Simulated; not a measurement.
# Ta4O10, a composed functional: a self-consistent calculation at fixed positions

Program: an electronic-structure code (development build), plane waves with its own PAW datasets. The cell is strained, with displaced atoms. It was generated, and needn't be a real material.

## Input

Lengths are in Å, energies in eV and positions fractional. Keys for the starting density, mixing and convergence are left out.

```yaml
crystal:
  lattice:
    - [6.35978503, 2.35911665, 0.05682783]
    - [6.41500514, -2.50457386, 0.12013508]
    - [1.28668092, 0.05437953, -5.23179972]
  atoms:
    - { symbol: Ta, position: [0.38387714, 0.89592838, 0.74522247] }
    - { symbol: Ta, position: [0.090131, 0.63091539, 0.76663354] }
    - { symbol: Ta, position: [0.60719812, 0.12576143, 0.24492568] }
    - { symbol: Ta, position: [0.89062164, 0.39060894, 0.24103447] }
    - { symbol: O, position: [0.09514084, 0.9011725, 0.75832972] }
    - { symbol: O, position: [0.88768215, 0.12123391, 0.2493426] }
    - { symbol: O, position: [0.44606773, 0.32928458, 0.01278205] }
    - { symbol: O, position: [0.67198764, 0.55602258, 0.49472569] }
    - { symbol: O, position: [0.54722362, 0.67382606, 0.981436] }
    - { symbol: O, position: [0.3326323, 0.4457837, 0.50460619] }
    - { symbol: O, position: [0.72871243, 0.87836425, 0.64453202] }
    - { symbol: O, position: [0.1353876, 0.26956538, 0.85928761] }
    - { symbol: O, position: [0.27523054, 0.13506822, 0.35429762] }
    - { symbol: O, position: [0.87074141, 0.73107776, 0.12076667] }
kpoints:
  mp_grid: { grid: [4, 4, 4], shift: [0.0, 0.5, 0.5] }
magnetization:
  spin_polarized: false
scf:
  occupations: { method: fermi_dirac }
  lower_state_search: "off"
hamiltonian:
  pseudopotentials: { kind: paw }
  xc: { exchange: slater, correlation: lyp }
basis:
  ecutwfc: 420
```

## Result

- Free energy: -43833.4759 eV per cell, -3130.9626 eV per atom (its zero depends on the PAW datasets)
- Energy extrapolated to zero smearing: -43833.4759 eV per cell
- Valence electrons: 112
- k-points at the start of the run: 32
- Spin: not polarised

Electrons near each atom are the smooth valence density's integral over a sphere (radii in Å: Ta 1.40, O 0.95). The spheres may overlap, only waves up to 11 Å⁻¹ are summed, and the values aren't ionic charges.

| Atom | Electrons |
|---|---|
| Ta 1 | 12.97 |
| Ta 2 | 12.70 |
| Ta 3 | 13.17 |
| Ta 4 | 12.85 |
| O 5 | 5.79 |
| O 6 | 5.82 |
| O 7 | 6.17 |
| O 8 | 6.02 |
| O 9 | 6.05 |
| O 10 | 5.89 |
| O 11 | 5.78 |
| O 12 | 5.77 |
| O 13 | 5.75 |
| O 14 | 5.78 |

Long-wave Fourier components of the smooth valence density, as its integral over the cell times exp(-iG·r), in electrons:

| h k l | d, Å | Re | Im |
|---|---|---|---|
| 1 1 0 | 6.222 | -10.5 | 0.68 |
| 0 0 1 | 5.248 | 2.53 | 0.58 |
| 0 1 0 | 4.572 | -0.26 | -0.84 |
| 1 1 1 | 4.550 | -0.35 | 0.39 |
| 1 0 0 | 4.486 | -0.27 | 0.66 |
| 1 1 -1 | 3.628 | -0.47 | 1.57 |
| 1 0 1 | 3.602 | 24.5 | 1.20 |
| 0 1 1 | 3.552 | -26.7 | 2.68 |
| 0 1 -1 | 3.351 | 23.8 | -1.14 |
| 1 0 -1 | 3.245 | -18.7 | -1.16 |
| 1 2 0 | 3.200 | 2.45 | 0.09 |
| 2 1 0 | 3.112 | 1.46 | 1.10 |
| 2 2 0 | 3.111 | -27.4 | 0.61 |
| 2 2 1 | 2.988 | 0.57 | -1.19 |

This state isn't known to be the ground state.
